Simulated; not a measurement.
# Sr2S2O6, r2SCAN: a self-consistent calculation at fixed positions

Program: an electronic-structure code (development build), plane waves with its own PAW datasets. The cell is a known structure type with other elements put in, then strained and with its atoms displaced. It was generated, and needn't be a real material.

## Input

Lengths are in Å, energies in eV and positions fractional. Keys for the starting density, mixing and convergence are left out.

```yaml
crystal:
  lattice:
    - [6.485179, 0.204962, -0.071675]
    - [0.170794, 5.521634, -0.046139]
    - [-1.362754, -0.077426, 4.077161]
  atoms:
    - { symbol: Sr, position: [0.70539, 0.243794, 0.349757] }
    - { symbol: Sr, position: [0.303103, 0.758548, 0.662629] }
    - { symbol: S, position: [0.147142, 0.259708, 0.05849] }
    - { symbol: S, position: [0.841976, 0.748256, 0.933431] }
    - { symbol: O, position: [0.099461, 0.246729, 0.6769] }
    - { symbol: O, position: [0.89466, 0.742496, 0.334144] }
    - { symbol: O, position: [0.328269, 0.476899, 0.167665] }
    - { symbol: O, position: [0.659809, 0.98564, 0.814263] }
    - { symbol: O, position: [0.67442, 0.514884, 0.82651] }
    - { symbol: O, position: [0.325398, 0.015189, 0.161289] }
kpoints:
  mp_grid: { grid: [3, 3, 5], shift: [0.0, 0.5, 0.0] }
magnetization:
  spin_polarized: false
scf:
  occupations: { method: fermi_dirac }
  lower_state_search: "off"
hamiltonian:
  pseudopotentials: { kind: paw }
  xc: r2scan
basis:
  ecutwfc: 500
```

## Result

- Free energy: -12339.4637 eV per cell, -1233.9464 eV per atom (its zero depends on the PAW datasets)
- Energy extrapolated to zero smearing: -12339.4637 eV per cell
- Valence electrons: 68
- k-points at the start of the run: 23
- Spin: not polarised

Electrons near each atom are the smooth valence density's integral over a sphere (radii in Å: Sr 1.40, S 1.32, O 0.95). The spheres may overlap, only waves up to 11 Å⁻¹ are summed, and the values aren't ionic charges.

| Atom | Electrons |
|---|---|
| Sr 1 | 8.03 |
| Sr 2 | 8.03 |
| S 3 | 6.90 |
| S 4 | 6.61 |
| O 5 | 5.85 |
| O 6 | 5.75 |
| O 7 | 5.75 |
| O 8 | 5.75 |
| O 9 | 5.74 |
| O 10 | 5.75 |

Long-wave Fourier components of the smooth valence density, as its integral over the cell times exp(-iG·r), in electrons:

| h k l | d, Å | Re | Im |
|---|---|---|---|
| 1 0 0 | 6.121 | -1.24 | 0.24 |
| 0 1 0 | 5.513 | 0.26 | -0.31 |
| 1 1 0 | 4.211 | -2.66 | -1.01 |
| 0 0 1 | 4.061 | 4.31 | 1.03 |
| 1 0 -1 | 4.047 | 0.10 | -0.88 |
| 1 -1 0 | 3.991 | 1.06 | 0.02 |
| 1 1 -1 | 3.346 | -17.2 | -0.48 |
| 0 1 -1 | 3.295 | 3.61 | -0.85 |
| 0 1 1 | 3.245 | -4.53 | 0.41 |
| 1 -1 -1 | 3.185 | 15.4 | 0.32 |
| 2 0 0 | 3.061 | -16.4 | 0.09 |
| 1 0 1 | 2.967 | -6.66 | -1.74 |
| 2 0 -1 | 2.951 | -17.4 | -0.56 |
| 0 2 0 | 2.756 | -4.15 | 0.16 |

This state isn't known to be the ground state.
